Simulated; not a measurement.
# Dy2Au2, LDA: a self-consistent calculation at fixed positions

Program: an electronic-structure code (development build), plane waves with its own PAW datasets. The cell matches entry 1510119 of the Crystallography Open Database, at 1.008 times its volume per atom.

## Input

Lengths are in Å, energies in eV and positions fractional. Keys for the starting density, mixing and convergence are left out.

```yaml
crystal:
  lattice:
    - [3.56388882, 0.0, 0.0]
    - [0.0, 7.12777763, 0.0]
    - [0.0, 0.0, 3.56388882]
  atoms:
    - { symbol: Dy, position: [0.5, 0.25, 0.5], spin: 5, spin_axis: [0.52193, 0.81749, -0.24352] }
    - { symbol: Dy, position: [0.5, 0.75, 0.5], spin: 5, spin_axis: [0.63351, -0.70568, 0.3173] }
    - { symbol: Au, position: [0.0, 0.0, 0.0] }
    - { symbol: Au, position: [0.0, 0.5, 0.0] }
kpoints:
  mp_grid: { grid: [5, 3, 5], shift: [0.0, 0.5, 0.0] }
magnetization:
  noncollinear: true
  spin_orbit: false
scf:
  occupations: { method: fermi_dirac, width: 0.0287 }
hamiltonian:
  pseudopotentials: { kind: paw }
  xc: lda
basis:
  ecutwfc: 420
```

## Result

- Free energy: -46513.9008 eV per cell, -11628.4752 eV per atom (its zero depends on the PAW datasets)
- Energy extrapolated to zero smearing: -46513.8510 eV per cell
- Valence electrons: 78
- k-points at the start of the run: 12
- Spin: spinor wavefunctions
- Total spin moment of the cell: about (9.2, 0.9, 0.6) μB

Electrons near each atom are the smooth valence density's integral over a sphere (radii in Å: Dy 1.40, Au 1.40). The spheres may overlap, only waves up to 11 Å⁻¹ are summed, and the values aren't ionic charges. The spin moments are the program's own, under a smooth weight round each atom that overlaps its neighbours', so an atom can show some of a neighbour's spin and they needn't add up to the total.

| Atom | Electrons | Spin moment (x, y, z), μB |
|---|---|---|
| Dy 1 | 17.84 | 4.44, 0.42, 0.28 |
| Dy 2 | 17.84 | 4.44, 0.43, 0.28 |
| Au 3 | 17.93 | -0.01, 0.00, 0.00 |
| Au 4 | 17.93 | -0.01, 0.00, 0.00 |

Long-wave Fourier components of the smooth valence density, as its integral over the cell times exp(-iG·r), in electrons:

| h k l | d, Å | Re | Im |
|---|---|---|---|
| 0 0 1 | 3.564 | -1.28 | 0.00 |
| 1 0 0 | 3.564 | -1.28 | 0.00 |
| 0 2 0 | 3.564 | -1.26 | 0.00 |
| 1 0 1 | 2.520 | 41.4 | 0.00 |
| 1 0 -1 | 2.520 | 41.4 | 0.00 |
| 0 2 1 | 2.520 | 41.4 | 0.00 |
| 0 2 -1 | 2.520 | 41.4 | 0.00 |
| 1 2 0 | 2.520 | 41.4 | 0.00 |
| 1 -2 0 | 2.520 | 41.4 | 0.00 |
| 1 2 1 | 2.058 | -3.38 | 0.00 |
| 1 2 -1 | 2.058 | -3.38 | 0.00 |
| 1 -2 1 | 2.058 | -3.38 | 0.00 |
| 1 -2 -1 | 2.058 | -3.38 | 0.00 |
| 0 0 2 | 1.782 | 25.9 | 0.00 |

A later search on this cell and these settings reached a state 18 meV per atom lower, so the state above isn't the ground state. An open f shell has many self-consistent states, and a run often ends in a higher one.
